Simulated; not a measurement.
# FeCo, PBE: a self-consistent calculation at fixed positions

Program: an electronic-structure code (development build), plane waves with its own PAW datasets. The cell is a known structure type with other elements put in, at an estimated volume, with no exact symmetry. It was generated, and needn't be a real material.

## Input

Lengths are in Å, energies in eV and positions fractional. Keys for the starting density, mixing and convergence are left out.

```yaml
crystal:
  lattice:
    - [2.78624847, 0.07018435, -0.06656831]
    - [0.07734629, 2.72926184, 0.03385995]
    - [-0.14324558, -0.02456821, 2.80496109]
  atoms:
    - { symbol: Fe, position: [0.012203998, 0.024434315, 0.985163198], spin: 2.36, spin_axis: [0.0, 0.0, 1.0] }
    - { symbol: Co, position: [0.510431479, 0.505283002, 0.481912987], spin: 1.77, spin_axis: [1.0, 0.0, 0.0] }
kpoints:
  mp_grid: { grid: [6, 7, 6], shift: [0.5, 0.0, 0.0] }
magnetization:
  noncollinear: true
  spin_orbit: false
scf:
  occupations: { method: fermi_dirac, width: 0.0262 }
hamiltonian:
  pseudopotentials: { kind: paw }
  xc: pbe
basis:
  ecutwfc: 420
```

## Result

The moments were held by a constraint that the input above leaves out: spin_locking {"lock_directions": true}.

- Free energy: -9605.9555 eV per cell, -4802.9778 eV per atom (its zero depends on the PAW datasets)
- Energy extrapolated to zero smearing: -9605.9514 eV per cell
- Valence electrons: 33
- k-points at the start of the run: 126
- Spin: spinor wavefunctions
- Total spin moment of the cell: about (1.1, 0.0, 2.3) μB

Electrons near each atom are the smooth valence density's integral over a sphere (radii in Å: Fe 1.40, Co 1.39). The spheres may overlap, only waves up to 11 Å⁻¹ are summed, and the values aren't ionic charges. The spin moments are the program's own, under a smooth weight round each atom that overlaps its neighbours', so an atom can show some of a neighbour's spin and they needn't add up to the total.

| Atom | Electrons | Spin moment (x, y, z), μB |
|---|---|---|
| Fe 1 | 16.12 | 0.02, 0.00, 2.19 |
| Co 2 | 17.17 | 1.10, 0.00, 0.07 |

Long-wave Fourier components of the smooth valence density, as its integral over the cell times exp(-iG·r), in electrons:

| h k l | d, Å | Re | Im |
|---|---|---|---|
| 0 0 1 | 2.801 | -1.15 | -0.36 |
| 1 0 0 | 2.776 | -1.18 | -0.04 |
| 0 1 0 | 2.727 | -1.30 | -1.26 |
| 1 0 -1 | 2.050 | 18.0 | -3.18 |
| 1 1 0 | 2.000 | 17.6 | -2.84 |
| 0 1 1 | 1.960 | 17.5 | 0.26 |
| 0 1 -1 | 1.948 | 17.1 | -3.34 |
| 1 0 1 | 1.901 | 17.0 | 0.57 |
| 1 -1 0 | 1.895 | 16.9 | 0.31 |
| 1 1 -1 | 1.667 | -1.32 | -0.49 |
| 1 -1 -1 | 1.612 | -1.06 | 1.01 |
| 1 1 1 | 1.590 | -1.20 | -0.99 |
| 1 -1 1 | 1.531 | -1.19 | 0.44 |
| 0 0 2 | 1.400 | 11.5 | 2.44 |
